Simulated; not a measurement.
# Rb2Cl6F, PBE: a self-consistent calculation at fixed positions

Program: an electronic-structure code (development build), plane waves with its own PAW datasets. The cell is a known structure type with other elements put in, at an estimated volume. It was generated, and needn't be a real material.

## Input

Lengths are in Å, energies in eV and positions fractional. Keys for the starting density, mixing and convergence are left out.

```yaml
crystal:
  lattice:
    - [0.0, 5.062572, 5.062572]
    - [5.062572, 0.0, 5.062572]
    - [5.062572, 5.062572, 0.0]
  atoms:
    - { symbol: Rb, position: [0.25, 0.25, 0.25] }
    - { symbol: Rb, position: [0.75, 0.75, 0.75] }
    - { symbol: Cl, position: [0.75979, 0.24021, 0.24021] }
    - { symbol: Cl, position: [0.24021, 0.75979, 0.24021] }
    - { symbol: Cl, position: [0.24021, 0.75979, 0.75979] }
    - { symbol: Cl, position: [0.75979, 0.24021, 0.75979] }
    - { symbol: Cl, position: [0.24021, 0.24021, 0.75979] }
    - { symbol: Cl, position: [0.75979, 0.75979, 0.24021] }
    - { symbol: F, position: [0.0, 0.0, 0.0] }
kpoints:
  mp_grid: { grid: [3, 3, 3], shift: [0.0, 0.0, 0.0] }
magnetization:
  spin_polarized: false
scf:
  occupations: { method: methfessel_paxton, width: 0.1529 }
  lower_state_search: "off"
hamiltonian:
  pseudopotentials: { kind: paw }
  xc: pbe
basis:
  ecutwfc: 420
```

## Result

- Free energy: -13821.5697 eV per cell, -1535.7300 eV per atom (its zero depends on the PAW datasets)
- Energy extrapolated to zero smearing: -13821.5700 eV per cell
- Valence electrons: 67
- k-points at the start of the run: 4
- Spin: not polarised

Electrons near each atom are the smooth valence density's integral over a sphere (radii in Å: Rb 1.40, Cl 1.28, F 0.96). The spheres may overlap, only waves up to 11 Å⁻¹ are summed, and the values aren't ionic charges.

| Atom | Electrons |
|---|---|
| Rb 1 | 7.43 |
| Rb 2 | 7.43 |
| Cl 3 | 5.96 |
| Cl 4 | 5.96 |
| Cl 5 | 5.96 |
| Cl 6 | 5.96 |
| Cl 7 | 5.96 |
| Cl 8 | 5.96 |
| F 9 | 6.41 |

Long-wave Fourier components of the smooth valence density, as its integral over the cell times exp(-iG·r), in electrons:

| h k l | d, Å | Re | Im |
|---|---|---|---|
| 0 0 1 | 5.846 | 8.64 | 0.00 |
| 0 1 0 | 5.846 | 8.64 | 0.00 |
| 1 0 0 | 5.846 | 8.64 | 0.00 |
| 1 1 1 | 5.846 | 8.64 | 0.00 |
| 0 1 1 | 5.063 | 4.29 | 0.00 |
| 1 0 1 | 5.063 | 4.29 | 0.00 |
| 1 1 0 | 5.063 | 4.29 | 0.00 |
| 0 1 -1 | 3.580 | 7.29 | 0.00 |
| 1 0 -1 | 3.580 | 7.29 | 0.00 |
| 1 1 2 | 3.580 | 7.29 | 0.00 |
| 1 2 1 | 3.580 | 7.29 | 0.00 |
| 1 -1 0 | 3.580 | 7.29 | 0.00 |
| 2 1 1 | 3.580 | 7.29 | 0.00 |
| 0 1 2 | 3.053 | 4.90 | 0.00 |

This state isn't known to be the ground state.
